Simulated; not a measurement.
# Ta2F7SrLi2, PBEsol: a self-consistent calculation at fixed positions

Program: an electronic-structure code (development build), plane waves with its own PAW datasets. The cell is a known structure type with other elements put in, at an estimated volume, with no exact symmetry. It was generated, and needn't be a real material.

## Input

Lengths are in Å, energies in eV and positions fractional. Keys for the starting density, mixing and convergence are left out.

```yaml
crystal:
  lattice:
    - [0.02457698, 4.0492403, -0.1675293]
    - [4.26440249, 0.02457698, 0.08383296]
    - [1.95134967, 2.4228715, -10.01238439]
  atoms:
    - { symbol: Ta, position: [0.359209, 0.414767, 0.237755] }
    - { symbol: Ta, position: [0.643338, 0.649095, 0.76333] }
    - { symbol: F, position: [0.319269, 0.250706, 0.443919] }
    - { symbol: F, position: [0.690156, 0.688993, 0.565821] }
    - { symbol: F, position: [0.552178, 0.112474, 0.811022] }
    - { symbol: F, position: [0.109387, 0.514381, 0.814651] }
    - { symbol: F, position: [0.447902, 0.942688, 0.188744] }
    - { symbol: F, position: [0.915487, 0.398022, 0.203318] }
    - { symbol: Sr, position: [0.024018, 0.965068, 0.006766] }
    - { symbol: F, position: [0.543731, 0.511152, 0.988195] }
    - { symbol: Li, position: [0.75124, 0.201418, 0.487073] }
    - { symbol: Li, position: [0.234414, 0.697253, 0.502125] }
kpoints:
  mp_grid: { grid: [5, 4, 2], shift: [0.0, 0.5, 0.0] }
magnetization:
  spin_polarized: false
scf:
  occupations: { method: fermi_dirac }
  lower_state_search: "off"
hamiltonian:
  pseudopotentials: { kind: paw }
  xc: pbesol
basis:
  ecutwfc: 420
```

## Result

- Free energy: -29117.1460 eV per cell, -2426.4288 eV per atom (its zero depends on the PAW datasets)
- Energy extrapolated to zero smearing: -29116.9625 eV per cell
- Valence electrons: 91
- k-points at the start of the run: 20
- Spin: not polarised

Electrons near each atom are the smooth valence density's integral over a sphere (radii in Å: Ta 1.40, F 0.96, Sr 1.40, Li 1.40). The spheres may overlap, only waves up to 11 Å⁻¹ are summed, and the values aren't ionic charges.

| Atom | Electrons |
|---|---|
| Ta 1 | 11.39 |
| Ta 2 | 11.28 |
| F 3 | 6.71 |
| F 4 | 6.73 |
| F 5 | 6.71 |
| F 6 | 6.72 |
| F 7 | 6.71 |
| F 8 | 6.77 |
| Sr 9 | 7.99 |
| F 10 | 6.68 |
| Li 11 | 2.86 |
| Li 12 | 2.79 |

Long-wave Fourier components of the smooth valence density, as its integral over the cell times exp(-iG·r), in electrons:

| h k l | d, Å | Re | Im |
|---|---|---|---|
| 0 0 1 | 9.940 | 9.28 | 0.07 |
| 0 0 2 | 4.970 | -11.1 | 1.39 |
| 0 1 0 | 4.201 | -15.8 | -0.89 |
| 0 1 1 | 4.133 | -13.1 | -0.08 |
| 1 0 1 | 4.022 | -12.1 | -0.99 |
| 1 0 0 | 3.898 | -16.3 | 0.05 |
| 0 1 -1 | 3.651 | 14.0 | 2.09 |
| 1 0 2 | 3.579 | 13.6 | -0.39 |
| 0 1 2 | 3.521 | 17.9 | 0.52 |
| 1 0 -1 | 3.332 | 14.3 | 1.39 |
| 0 0 3 | 3.313 | -21.2 | 2.23 |
| 0 1 -2 | 2.967 | -0.17 | 3.91 |
| 1 0 3 | 2.955 | 4.44 | 2.35 |
| 1 1 1 | 2.953 | 9.05 | -3.80 |

This state isn't known to be the ground state.
